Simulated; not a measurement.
# PdMn3N, r2SCAN with spin-orbit coupling: a self-consistent calculation at fixed positions

Program: an electronic-structure code (development build), plane waves with its own PAW datasets. The cell matches entry 1009045 of the Crystallography Open Database, at 1.026 times its volume per atom.

## Input

Lengths are in Å, energies in eV and positions fractional. Keys for the starting density, mixing and convergence are left out.

```yaml
crystal:
  lattice:
    - [4.01325, 0.0, 0.0]
    - [0.0, 4.01325, 0.0]
    - [0.0, 0.0, 4.01325]
  atoms:
    - { symbol: Pd, position: [0.0, 0.0, 0.0], spin: 1, spin_axis: [0.0, 0.0, 1.0] }
    - { symbol: Mn, position: [0.0, 0.5, 0.5], spin: -4.5, spin_axis: [0.0, 0.0, 1.0] }
    - { symbol: Mn, position: [0.5, 0.0, 0.5], spin: 4.5, spin_axis: [0.0, 0.0, 1.0] }
    - { symbol: Mn, position: [0.5, 0.5, 0.0], spin: -4.5, spin_axis: [0.0, 0.0, 1.0] }
    - { symbol: "N", position: [0.5, 0.5, 0.5] }
kpoints:
  mp_grid: { grid: [5, 5, 5], shift: [0.5, 0.5, 0.5] }
magnetization:
  noncollinear: true
  spin_orbit: true
scf:
  occupations: { method: fermi_dirac }
hamiltonian:
  pseudopotentials: { kind: paw_fr }
  xc: r2scan
basis:
  ecutwfc: 500
```

## Result

- Free energy: -19074.6003 eV per cell, -3814.9201 eV per atom (its zero depends on the PAW datasets)
- Energy extrapolated to zero smearing: -19074.5714 eV per cell
- Valence electrons: 68
- k-points at the start of the run: 27
- Spin: spinor wavefunctions
- Total spin moment of the cell: about (0.0, 0.0, -3.9) μB

Electrons near each atom are the smooth valence density's integral over a sphere (radii in Å: Pd 1.40, Mn 1.40, N 1.02). The spheres may overlap, only waves up to 11 Å⁻¹ are summed, and the values aren't ionic charges. The spin moments are the program's own, under a smooth weight round each atom that overlaps its neighbours', so an atom can show some of a neighbour's spin and they needn't add up to the total.

| Atom | Electrons | Spin moment (x, y, z), μB |
|---|---|---|
| Pd 1 | 17.38 | 0.00, 0.00, -0.10 |
| Mn 2 | 14.57 | 0.00, 0.00, -3.53 |
| Mn 3 | 14.56 | 0.00, 0.00, 3.50 |
| Mn 4 | 14.57 | 0.00, 0.00, -3.53 |
| N 5 | 5.14 | 0.00, 0.00, -0.26 |

Long-wave Fourier components of the smooth valence density, as its integral over the cell times exp(-iG·r), in electrons:

| h k l | d, Å | Re | Im |
|---|---|---|---|
| 0 0 1 | 4.013 | -1.92 | 0.00 |
| 0 1 0 | 4.013 | -1.94 | 0.00 |
| 1 0 0 | 4.013 | -1.92 | 0.00 |
| 0 1 1 | 2.838 | 4.39 | 0.00 |
| 0 1 -1 | 2.838 | 4.39 | 0.00 |
| 1 0 1 | 2.838 | 4.39 | 0.00 |
| 1 0 -1 | 2.838 | 4.39 | 0.00 |
| 1 1 0 | 2.838 | 4.39 | 0.00 |
| 1 -1 0 | 2.838 | 4.39 | 0.00 |
| 1 1 1 | 2.317 | 32.1 | 0.00 |
| 1 1 -1 | 2.317 | 32.1 | 0.00 |
| 1 -1 1 | 2.317 | 32.1 | 0.00 |
| 1 -1 -1 | 2.317 | 32.1 | 0.00 |
| 0 0 2 | 2.007 | 32.2 | 0.00 |

This state isn't known to be the ground state.
